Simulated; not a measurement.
# Lu2Cu10, PBE: a self-consistent calculation at fixed positions

Program: an electronic-structure code (development build), plane waves with its own PAW datasets. The cell is strained, with displaced atoms. It was generated, and needn't be a real material.

## Input

Lengths are in Å, energies in eV and positions fractional. Keys for the starting density, mixing and convergence are left out.

```yaml
crystal:
  lattice:
    - [-3.370524, 6.957064, 3.399653]
    - [3.39804, 0.022523, 3.382122]
    - [3.540052, 3.623041, -0.119489]
  atoms:
    - { symbol: Lu, position: [0.030166, 0.031573, 0.963835] }
    - { symbol: Lu, position: [0.52555, 0.496342, 0.960611] }
    - { symbol: Cu, position: [0.284278, 0.958444, 0.611563] }
    - { symbol: Cu, position: [0.792312, 0.406574, 0.661437] }
    - { symbol: Cu, position: [0.073578, 0.672339, 0.644652] }
    - { symbol: Cu, position: [0.544694, 0.221489, 0.650393] }
    - { symbol: Cu, position: [0.293537, 0.97315, 0.136057] }
    - { symbol: Cu, position: [0.818837, 0.397793, 0.174793] }
    - { symbol: Cu, position: [0.325298, 0.445518, 0.616171] }
    - { symbol: Cu, position: [0.828271, 0.894359, 0.640409] }
    - { symbol: Cu, position: [0.134115, 0.368316, 0.281212] }
    - { symbol: Cu, position: [0.610711, 0.834353, 0.346405] }
kpoints:
  mp_grid: { grid: [3, 4, 4], shift: [0.0, 0.0, 0.5] }
magnetization:
  spin_polarized: false
scf:
  occupations: { method: fermi_dirac }
  lower_state_search: "off"
hamiltonian:
  pseudopotentials: { kind: paw }
  xc: pbe
basis:
  ecutwfc: 420
```

## Result

- Free energy: -95716.3415 eV per cell, -7976.3618 eV per atom (its zero depends on the PAW datasets)
- Energy extrapolated to zero smearing: -95716.2677 eV per cell
- Valence electrons: 240
- k-points at the start of the run: 24
- Spin: not polarised

Electrons near each atom are the smooth valence density's integral over a sphere (radii in Å: Lu 1.40, Cu 1.40). The spheres may overlap, only waves up to 11 Å⁻¹ are summed, and the values aren't ionic charges.

| Atom | Electrons |
|---|---|
| Lu 1 | 23.09 |
| Lu 2 | 23.15 |
| Cu 3 | 19.06 |
| Cu 4 | 18.91 |
| Cu 5 | 19.03 |
| Cu 6 | 19.06 |
| Cu 7 | 18.91 |
| Cu 8 | 18.67 |
| Cu 9 | 19.10 |
| Cu 10 | 18.78 |
| Cu 11 | 18.47 |
| Cu 12 | 18.50 |

Long-wave Fourier components of the smooth valence density, as the integral over the cell of the density times exp(-iG·r), in electrons:

| h k l | d, Å | Re | Im |
|---|---|---|---|
| 1 0 0 | 7.940 | 0.73 | -7.04 |
| 1 0 1 | 4.356 | 2.15 | -2.75 |
| 0 0 1 | 4.174 | -18.7 | 27.3 |
| 0 1 1 | 4.173 | -0.14 | -15.3 |
| 0 1 0 | 4.142 | -5.30 | -11.3 |
| 1 1 1 | 3.987 | -8.30 | -4.89 |
| 2 0 0 | 3.970 | -9.88 | -4.84 |
| 1 -1 0 | 3.954 | 8.89 | -25.0 |
| 2 0 1 | 3.541 | 15.4 | 7.28 |
| 1 -1 -1 | 3.458 | -5.95 | -20.4 |
| 1 1 0 | 3.443 | 13.2 | -13.8 |
| 1 0 -1 | 3.265 | 10.1 | 1.87 |
| 2 1 1 | 3.160 | 1.35 | -5.18 |
| 2 -1 0 | 3.141 | -13.2 | 2.03 |

This state isn't known to be the ground state.
